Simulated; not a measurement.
# Au16Ga16In, PBE: a self-consistent calculation at fixed positions

Program: an electronic-structure code (development build), plane waves with its own PAW datasets. The cell is a crystal's, with a point defect. It was generated, and needn't be a real material.

## Input

Lengths are in Å, energies in eV and positions fractional. Keys for the starting density, mixing and convergence are left out.

```yaml
crystal:
  lattice:
    - [6.336246, 0.018289, -7.005674]
    - [-0.034447, 6.360862, 3.453879]
    - [6.069527, 0.047514, 6.756303]
  atoms:
    - { symbol: Au, position: [0.026055, 0.010533, 0.167591] }
    - { symbol: Au, position: [0.535793, 0.99942, 0.633437] }
    - { symbol: Au, position: [0.260661, 0.008251, 0.905023] }
    - { symbol: Au, position: [0.791586, 0.008957, 0.399992] }
    - { symbol: Au, position: [0.217869, 0.972372, 0.608419] }
    - { symbol: Au, position: [0.711397, 0.996161, 0.096891] }
    - { symbol: Au, position: [0.462252, 0.027177, 0.324823] }
    - { symbol: Au, position: [0.971752, 0.007039, 0.850957] }
    - { symbol: Au, position: [0.286743, 0.473588, 0.414987] }
    - { symbol: Au, position: [0.024924, 0.490605, 0.657976] }
    - { symbol: Au, position: [0.772856, 0.506264, 0.902838] }
    - { symbol: Au, position: [0.545581, 0.485729, 0.154114] }
    - { symbol: Au, position: [0.466516, 0.531612, 0.845607] }
    - { symbol: Au, position: [0.219718, 0.500184, 0.098139] }
    - { symbol: Au, position: [0.984509, 0.508179, 0.357869] }
    - { symbol: Au, position: [0.695885, 0.499174, 0.60333] }
    - { symbol: Ga, position: [0.274599, 0.184344, 0.32757] }
    - { symbol: Ga, position: [0.038896, 0.192062, 0.56127] }
    - { symbol: Ga, position: [0.775118, 0.182903, 0.806222] }
    - { symbol: Ga, position: [0.543405, 0.213531, 0.063733] }
    - { symbol: Ga, position: [0.469468, 0.79597, 0.957655] }
    - { symbol: Ga, position: [0.22833, 0.804337, 0.19111] }
    - { symbol: Ga, position: [0.954395, 0.798329, 0.453686] }
    - { symbol: Ga, position: [0.71295, 0.819232, 0.707378] }
    - { symbol: Ga, position: [0.428805, 0.311988, 0.655653] }
    - { symbol: Ga, position: [0.191377, 0.311704, 0.905609] }
    - { symbol: Ga, position: [0.934749, 0.30213, 0.162757] }
    - { symbol: Ga, position: [0.687155, 0.338459, 0.397285] }
    - { symbol: Ga, position: [0.32362, 0.699077, 0.585375] }
    - { symbol: Ga, position: [0.073439, 0.709197, 0.820287] }
    - { symbol: Ga, position: [0.822669, 0.711944, 0.108492] }
    - { symbol: Ga, position: [0.574171, 0.688704, 0.353478] }
    - { symbol: In, position: [0.798817, 0.164964, 0.57376] }
kpoints:
  mp_grid: { grid: [2, 3, 2], shift: [0.0, 0.5, 0.5] }
magnetization:
  spin_polarized: false
scf:
  occupations: { method: fermi_dirac, width: 0.029 }
  lower_state_search: "off"
hamiltonian:
  pseudopotentials: { kind: paw }
  xc: pbe
basis:
  ecutwfc: 420
```

## Result

- Free energy: -276506.3777 eV per cell, -8378.9811 eV per atom (its zero depends on the PAW datasets)
- Energy extrapolated to zero smearing: -276506.3664 eV per cell
- Valence electrons: 525
- k-points at the start of the run: 6
- Spin: not polarised

Electrons near each atom are the smooth valence density's integral over a sphere (radii in Å: Au 1.40, Ga 1.40, In 1.40). The spheres may overlap, only waves up to 11 Å⁻¹ are summed, and the values aren't ionic charges.

| Atom | Electrons |
|---|---|
| Au 1 | 18.04 |
| Au 2 | 18.24 |
| Au 3 | 18.07 |
| Au 4 | 18.39 |
| Au 5 | 18.19 |
| Au 6 | 18.11 |
| Au 7 | 18.11 |
| Au 8 | 18.13 |
| Au 9 | 18.15 |
| Au 10 | 18.14 |
| Au 11 | 17.97 |
| Au 12 | 18.14 |
| Au 13 | 18.13 |
| Au 14 | 18.03 |
| Au 15 | 18.13 |
| Au 16 | 18.14 |
| Ga 17 | 12.35 |
| Ga 18 | 12.60 |
| Ga 19 | 12.56 |
| Ga 20 | 12.46 |
| Ga 21 | 12.16 |
| Ga 22 | 12.15 |
| Ga 23 | 12.26 |
| Ga 24 | 12.66 |
| Ga 25 | 12.22 |
| Ga 26 | 12.27 |
| Ga 27 | 12.20 |
| Ga 28 | 12.73 |
| Ga 29 | 12.22 |
| Ga 30 | 12.37 |
| Ga 31 | 12.22 |
| Ga 32 | 12.14 |
| In 33 | 13.17 |

Long-wave Fourier components of the smooth valence density, as its integral over the cell times exp(-iG·r), in electrons:

| h k l | d, Å | Re | Im |
|---|---|---|---|
| 1 0 0 | 8.826 | 2.01 | 11.3 |
| 0 0 1 | 8.483 | -14.8 | 4.45 |
| 0 1 0 | 6.353 | 5.11 | -11.1 |
| 1 -1 0 | 6.276 | 4.33 | 8.74 |
| 0 1 1 | 6.212 | -5.57 | 10.5 |
| 1 0 1 | 6.199 | -6.01 | -2.73 |
| 1 -1 -1 | 6.059 | 15.6 | -1.30 |
| 1 0 -1 | 6.037 | -3.45 | -9.52 |
| 1 1 0 | 4.479 | 16.7 | 1.06 |
| 1 1 1 | 4.460 | 40.7 | 5.14 |
| 1 -1 1 | 4.414 | 39.9 | -4.38 |
| 2 0 0 | 4.413 | -10.3 | -5.44 |
| 0 1 -1 | 4.410 | 3.31 | 8.35 |
| 2 -1 0 | 4.399 | -10.4 | 3.35 |

This state isn't known to be the ground state.
